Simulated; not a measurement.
# Rh4Mg4Pr4, PBE: a self-consistent calculation at fixed positions

Program: an electronic-structure code (development build), plane waves with its own PAW datasets. The cell is strained, with displaced atoms. It was generated, and needn't be a real material.

## Input

Lengths are in Å, energies in eV and positions fractional. Keys for the starting density, mixing and convergence are left out.

```yaml
crystal:
  lattice:
    - [7.357426, 0.025492, 0.001689]
    - [0.014695, 4.24766, -0.002571]
    - [0.002034, -0.005375, 8.871794]
  atoms:
    - { symbol: Rh, position: [0.290721, 0.271607, 0.340501] }
    - { symbol: Rh, position: [0.24913, 0.782729, 0.847672] }
    - { symbol: Rh, position: [0.745777, 0.228307, 0.131199] }
    - { symbol: Rh, position: [0.745187, 0.758266, 0.637853] }
    - { symbol: Mg, position: [0.138709, 0.234632, 0.044102] }
    - { symbol: Mg, position: [0.393802, 0.76788, 0.567013] }
    - { symbol: Mg, position: [0.678548, 0.284615, 0.468869] }
    - { symbol: Mg, position: [0.847442, 0.771537, 0.930178] }
    - { symbol: Pr, position: [0.049621, 0.302432, 0.69823] }
    - { symbol: Pr, position: [0.47438, 0.758899, 0.190172] }
    - { symbol: Pr, position: [0.597152, 0.28563, 0.81224] }
    - { symbol: Pr, position: [0.967174, 0.762959, 0.356806] }
kpoints:
  mp_grid: { grid: [3, 4, 2], shift: [0.5, 0.0, 0.5] }
magnetization:
  spin_polarized: false
scf:
  occupations: { method: fermi_dirac }
  lower_state_search: "off"
hamiltonian:
  pseudopotentials: { kind: paw }
  xc: pbe
basis:
  ecutwfc: 420
```

## Result

- Free energy: -61048.2995 eV per cell, -5087.3583 eV per atom (its zero depends on the PAW datasets)
- Energy extrapolated to zero smearing: -61047.4102 eV per cell
- Valence electrons: 160
- k-points at the start of the run: 12
- Spin: not polarised

Electrons near each atom are the smooth valence density's integral over a sphere (radii in Å: Rh 1.40, Mg 1.40, Pr 1.40). The spheres may overlap, only waves up to 11 Å⁻¹ are summed, and the values aren't ionic charges.

| Atom | Electrons |
|---|---|
| Rh 1 | 16.15 |
| Rh 2 | 16.17 |
| Rh 3 | 16.13 |
| Rh 4 | 16.41 |
| Mg 5 | 8.96 |
| Mg 6 | 9.05 |
| Mg 7 | 9.16 |
| Mg 8 | 9.12 |
| Pr 9 | 10.48 |
| Pr 10 | 10.46 |
| Pr 11 | 10.52 |
| Pr 12 | 10.39 |

Long-wave Fourier components of the smooth valence density, as its integral over the cell times exp(-iG·r), in electrons:

| h k l | d, Å | Re | Im |
|---|---|---|---|
| 0 0 1 | 8.872 | -1.38 | 5.37 |
| 1 0 0 | 7.357 | -3.43 | 7.07 |
| 1 0 1 | 5.665 | 2.71 | 2.84 |
| 1 0 -1 | 5.662 | 10.3 | -6.51 |
| 0 0 2 | 4.436 | -9.18 | 0.45 |
| 0 1 0 | 4.248 | 1.13 | 0.61 |
| 0 1 -1 | 3.833 | 29.6 | -4.36 |
| 0 1 1 | 3.829 | -18.2 | -6.25 |
| 1 0 2 | 3.800 | 30.9 | 13.6 |
| 1 0 -2 | 3.798 | -23.4 | 2.54 |
| 1 1 0 | 3.690 | 1.94 | -1.49 |
| 2 0 0 | 3.679 | -33.6 | -0.15 |
| 1 -1 0 | 3.668 | -0.42 | 0.50 |
| 1 1 -1 | 3.408 | 5.02 | -3.33 |

This state isn't known to be the ground state.
